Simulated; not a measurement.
# Co2Ge2Ce2, PBE +U with spin-orbit coupling: a self-consistent calculation at fixed positions

Program: an electronic-structure code (development build), plane waves with its own PAW datasets. The cell matches entry 1528193 of the Crystallography Open Database, at 0.983 times its volume per atom.

## Input

Lengths are in Å, energies in eV and positions fractional. Keys for the starting density, mixing and convergence are left out.

```yaml
crystal:
  lattice:
    - [4.14573, 0.0, 0.0]
    - [0.0, 4.14573, 0.0]
    - [0.0, 0.0, 6.825045]
  atoms:
    - { symbol: Co, position: [0.0, 0.0, 0.0], spin: 3, spin_axis: [0.0, 0.0, 1.0] }
    - { symbol: Co, position: [0.5, 0.5, 0.0], spin: -3, spin_axis: [0.0, 0.0, 1.0] }
    - { symbol: Ge, position: [0.0, 0.5, 0.83] }
    - { symbol: Ge, position: [0.5, 0.0, 0.17] }
    - { symbol: Ce, position: [0.0, 0.5, 0.33], spin: 1, spin_axis: [0.0, 0.0, 1.0] }
    - { symbol: Ce, position: [0.5, 0.0, 0.67], spin: -1, spin_axis: [0.0, 0.0, 1.0] }
kpoints:
  mp_grid: { grid: [4, 4, 3], shift: [0.0, 0.0, 0.5] }
magnetization:
  noncollinear: true
  spin_orbit: true
scf:
  occupations: { method: fermi_dirac }
hamiltonian:
  pseudopotentials: { kind: paw_fr }
  xc: pbe
  hubbard:
    projectors: all-electron-ortho-atomic
    sites:
      - { species: Ce, l: f, u_eff: 7.03 }
      - { species: Co, l: d, u_eff: 4.55 }
basis:
  ecutwfc: 420
```

## Result

- Free energy: -32002.4359 eV per cell, -5333.7393 eV per atom (its zero depends on the PAW datasets)
- Energy extrapolated to zero smearing: -32002.3784 eV per cell
- Valence electrons: 86
- k-points at the start of the run: 48 (the crystal's symmetry wasn't imposed)
- Spin: spinor wavefunctions
- Total spin moment of the cell: about (0.0, 1.6, 0.0) μB

Electrons near each atom are the smooth valence density's integral over a sphere (radii in Å: Co 1.39, Ge 1.40, Ce 1.40). The spheres may overlap, only waves up to 11 Å⁻¹ are summed, and the values aren't ionic charges. The spin moments are the program's own, under a smooth weight round each atom that overlaps its neighbours', so an atom can show some of a neighbour's spin and they needn't add up to the total.

| Atom | Electrons | Spin moment (x, y, z), μB |
|---|---|---|
| Co 1 | 16.85 | 0.00, 0.02, 1.71 |
| Co 2 | 16.85 | 0.00, 0.02, -1.71 |
| Ge 3 | 13.34 | 0.00, 0.00, 0.00 |
| Ge 4 | 13.34 | 0.00, 0.00, 0.00 |
| Ce 5 | 9.44 | 0.00, 0.50, -0.01 |
| Ce 6 | 9.44 | 0.00, 0.50, 0.01 |

Eigenvalues of the Hubbard occupation matrices (spin and orbital together):

- Co 1 3d: 0.11 0.11 0.90 0.91 0.91 0.93 0.94 0.95 0.97 0.98
- Co 2 3d: 0.11 0.11 0.90 0.91 0.91 0.93 0.94 0.95 0.97 0.98
- Ce 5 4f: 0.00 0.00 0.00 0.00 0.00 0.00 0.00 0.00 0.00 0.01 0.01 0.01 0.01 0.99
- Ce 6 4f: 0.00 0.00 0.00 0.00 0.00 0.00 0.00 0.00 0.00 0.01 0.01 0.01 0.01 0.99

Long-wave Fourier components of the smooth valence density, as its integral over the cell times exp(-iG·r), in electrons:

| h k l | d, Å | Re | Im |
|---|---|---|---|
| 0 0 1 | 6.825 | 34.9 | 0.00 |
| 0 1 1 | 3.543 | 0.00 | -8.30 |
| 0 1 -1 | 3.543 | 0.00 | 8.30 |
| 1 0 1 | 3.543 | 0.00 | 8.31 |
| 1 0 -1 | 3.543 | 0.00 | -8.31 |
| 0 0 2 | 3.413 | 9.29 | 0.00 |
| 1 1 0 | 2.932 | -3.00 | 0.00 |
| 1 -1 0 | 2.932 | -3.00 | 0.00 |
| 1 1 1 | 2.693 | 18.6 | 0.00 |
| 1 1 -1 | 2.693 | 18.6 | 0.00 |
| 1 -1 1 | 2.693 | 18.6 | 0.00 |
| 1 -1 -1 | 2.693 | 18.6 | 0.00 |
| 0 1 2 | 2.635 | 0.00 | -21.0 |
| 0 1 -2 | 2.635 | 0.00 | 21.0 |

This state isn't known to be the ground state. An open f shell has many self-consistent states, and a run often ends in a higher one.
